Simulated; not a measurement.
# Cr2Mn4O8, PBE +U: a self-consistent calculation at fixed positions

Program: an electronic-structure code (development build), plane waves with its own PAW datasets. The cell is a known structure type with other elements put in, at an estimated volume. It was generated, and needn't be a real material.

## Input

Lengths are in Å, energies in eV and positions fractional. Keys for the starting density, mixing and convergence are left out.

```yaml
crystal:
  lattice:
    - [0.0, 3.88126106, 3.88126106]
    - [3.88126106, 0.0, 3.88126106]
    - [3.88126106, 3.88126106, 0.0]
  atoms:
    - { symbol: Cr, position: [0.0, 0.0, 0.0], spin: 3.0 }
    - { symbol: Cr, position: [0.25, 0.25, 0.25], spin: 3.0 }
    - { symbol: Mn, position: [0.625, 0.625, 0.625], spin: 4.5 }
    - { symbol: Mn, position: [0.125, 0.625, 0.625], spin: -4.5 }
    - { symbol: Mn, position: [0.625, 0.625, 0.125], spin: -4.5 }
    - { symbol: Mn, position: [0.625, 0.125, 0.625], spin: -4.5 }
    - { symbol: O, position: [0.375, 0.375, 0.375], spin: 0.0 }
    - { symbol: O, position: [0.375, 0.875, 0.875], spin: 0.0 }
    - { symbol: O, position: [0.375, 0.375, 0.875], spin: 0.0 }
    - { symbol: O, position: [0.875, 0.375, 0.875], spin: 0.0 }
    - { symbol: O, position: [0.875, 0.375, 0.375], spin: 0.0 }
    - { symbol: O, position: [0.875, 0.875, 0.875], spin: 0.0 }
    - { symbol: O, position: [0.375, 0.875, 0.375], spin: 0.0 }
    - { symbol: O, position: [0.875, 0.875, 0.375], spin: 0.0 }
kpoints:
  mp_grid: { grid: [4, 4, 4], shift: [0.0, 0.0, 0.0] }
magnetization:
  spin_polarized: true
scf:
  occupations: { method: fermi_dirac }
hamiltonian:
  pseudopotentials: { kind: paw }
  xc: pbe
  hubbard:
    projectors: all-electron-ortho-atomic
    sites: [{ species: Mn, l: d, u_eff: 4.51 }]
basis:
  ecutwfc: 420
```

## Result

- Free energy: -26877.8430 eV per cell, -1919.8459 eV per atom (its zero depends on the PAW datasets)
- Energy extrapolated to zero smearing: -26877.8228 eV per cell
- Valence electrons: 136
- k-points at the start of the run: 13
- Spin: collinear
- Total spin moment of the cell: about -6.0 μB

Electrons near each atom are the smooth valence density's integral over a sphere (radii in Å: Cr 1.40, Mn 1.40, O 0.95). The spheres may overlap, only waves up to 11 Å⁻¹ are summed, and the values aren't ionic charges. The spin moments are the program's own, from other spheres that don't overlap.

| Atom | Electrons | Spin moment, μB |
|---|---|---|
| Cr 1 | 16.57 | 1.08 |
| Cr 2 | 16.57 | 1.08 |
| Mn 3 | 15.75 | 3.77 |
| Mn 4 | 15.77 | -3.74 |
| Mn 5 | 15.77 | -3.74 |
| Mn 6 | 15.77 | -3.74 |
| O 7 | 6.00 | -0.02 |
| O 8 | 6.00 | 0.00 |
| O 9 | 6.00 | 0.00 |
| O 10 | 6.00 | 0.00 |
| O 11 | 6.00 | 0.00 |
| O 12 | 6.00 | -0.02 |
| O 13 | 6.00 | 0.00 |
| O 14 | 6.00 | 0.00 |

Long-wave Fourier components of the smooth valence density, as its integral over the cell times exp(-iG·r), in electrons:

| h k l | d, Å | Re | Im |
|---|---|---|---|
| 0 1 0 | 4.482 | -6.17 | 6.17 |
| 1 0 0 | 4.482 | -6.17 | 6.17 |
| 0 0 1 | 4.482 | -6.17 | 6.17 |
| 1 1 1 | 4.482 | -6.20 | -6.20 |
| 1 1 0 | 3.881 | 0.00 | 0.02 |
| 0 1 1 | 3.881 | 0.00 | 0.02 |
| 1 0 1 | 3.881 | 0.00 | 0.02 |
| 1 -1 0 | 2.744 | 17.5 | 0.00 |
| 0 1 -1 | 2.744 | 17.5 | 0.00 |
| 1 0 -1 | 2.744 | 17.5 | 0.00 |
| 1 2 1 | 2.744 | 17.5 | 0.00 |
| 2 1 1 | 2.744 | 17.5 | 0.00 |
| 1 1 2 | 2.744 | 17.5 | 0.00 |
| 0 2 1 | 2.341 | 20.2 | 20.2 |

This state isn't known to be the ground state.
